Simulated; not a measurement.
# NiZn2P2O8, r2SCAN +U: a self-consistent calculation at fixed positions

Program: an electronic-structure code (development build), plane waves with its own PAW datasets. The cell is a known structure type with other elements put in, at an estimated volume. It was generated, and needn't be a real material.

## Input

Lengths are in Å, energies in eV and positions fractional. Keys for the starting density, mixing and convergence are left out.

```yaml
crystal:
  lattice:
    - [4.595712, 0.0, 0.0]
    - [1.834626, 5.019864, 0.0]
    - [0.412093, 1.708149, 6.193608]
  atoms:
    - { symbol: Ni, position: [0.0, 0.0, 0.0] }
    - { symbol: Zn, position: [0.2932, 0.28014, 0.31066] }
    - { symbol: Zn, position: [0.7068, 0.71986, 0.68934] }
    - { symbol: P, position: [0.37203, 0.3199, 0.78682] }
    - { symbol: P, position: [0.62797, 0.6801, 0.21318] }
    - { symbol: O, position: [0.798, 0.3928, 0.3243] }
    - { symbol: O, position: [0.202, 0.6072, 0.6757] }
    - { symbol: O, position: [0.311, 0.6921, 0.1636] }
    - { symbol: O, position: [0.689, 0.3079, 0.8364] }
    - { symbol: O, position: [0.2297, 0.2256, 0.9932] }
    - { symbol: O, position: [0.7703, 0.7744, 0.0068] }
    - { symbol: O, position: [0.3801, 0.1346, 0.6523] }
    - { symbol: O, position: [0.6199, 0.8654, 0.3477] }
kpoints:
  mp_grid: { grid: [4, 4, 3], shift: [0.5, 0.5, 0.0] }
magnetization:
  spin_polarized: false
scf:
  occupations: { method: fermi_dirac }
  lower_state_search: "off"
hamiltonian:
  pseudopotentials: { kind: paw }
  xc: r2scan
  hubbard:
    projectors: all-electron-ortho-atomic
    sites: [{ species: Ni, l: d, u_eff: 6.1 }, { species: O, l: p, u_eff: 4.8 }]
basis:
  ecutwfc: 500
```

## Result

- Free energy: -18553.3043 eV per cell, -1427.1773 eV per atom (its zero depends on the PAW datasets)
- Energy extrapolated to zero smearing: -18553.3043 eV per cell
- Valence electrons: 100
- k-points at the start of the run: 24
- Spin: not polarised

Electrons near each atom are the smooth valence density's integral over a sphere (radii in Å: Ni 1.38, Zn 1.40, P 1.39, O 0.95). The spheres may overlap, only waves up to 11 Å⁻¹ are summed, and the values aren't ionic charges.

| Atom | Electrons |
|---|---|
| Ni 1 | 18.38 |
| Zn 2 | 10.98 |
| Zn 3 | 10.98 |
| P 4 | 11.17 |
| P 5 | 11.17 |
| O 6 | 6.05 |
| O 7 | 6.05 |
| O 8 | 6.09 |
| O 9 | 6.09 |
| O 10 | 6.12 |
| O 11 | 6.12 |
| O 12 | 6.06 |
| O 13 | 6.06 |

Eigenvalues of the Hubbard occupation matrices (for one spin):

- Ni 1 3d: 0.21 0.97 1.00 1.00 1.00
- O 6 2p: 0.83 0.89 0.92
- O 7 2p: 0.83 0.89 0.92
- O 8 2p: 0.82 0.89 0.94
- O 9 2p: 0.82 0.89 0.94
- O 10 2p: 0.82 0.89 0.94
- O 11 2p: 0.82 0.89 0.94
- O 12 2p: 0.83 0.90 0.93
- O 13 2p: 0.83 0.90 0.93

Long-wave Fourier components of the smooth valence density, as its integral over the cell times exp(-iG·r), in electrons:

| h k l | d, Å | Re | Im |
|---|---|---|---|
| 0 0 1 | 6.194 | 15.7 | 0.00 |
| 0 1 0 | 4.839 | 5.93 | 0.00 |
| 0 1 1 | 4.427 | 12.1 | 0.00 |
| 1 0 0 | 4.314 | -0.68 | 0.00 |
| 1 1 0 | 3.955 | -9.70 | 0.00 |
| 1 1 1 | 3.660 | 14.4 | 0.00 |
| 1 0 -1 | 3.595 | 24.4 | 0.00 |
| 1 0 1 | 3.488 | 11.1 | 0.00 |
| 0 1 -1 | 3.400 | 18.5 | 0.00 |
| 0 0 2 | 3.097 | -5.18 | 0.00 |
| 1 1 -1 | 3.081 | 22.9 | 0.00 |
| 0 1 2 | 2.995 | 40.7 | 0.00 |
| 1 -1 0 | 2.785 | 26.6 | 0.00 |
| 1 -1 -1 | 2.723 | 8.53 | 0.00 |

This state isn't known to be the ground state.
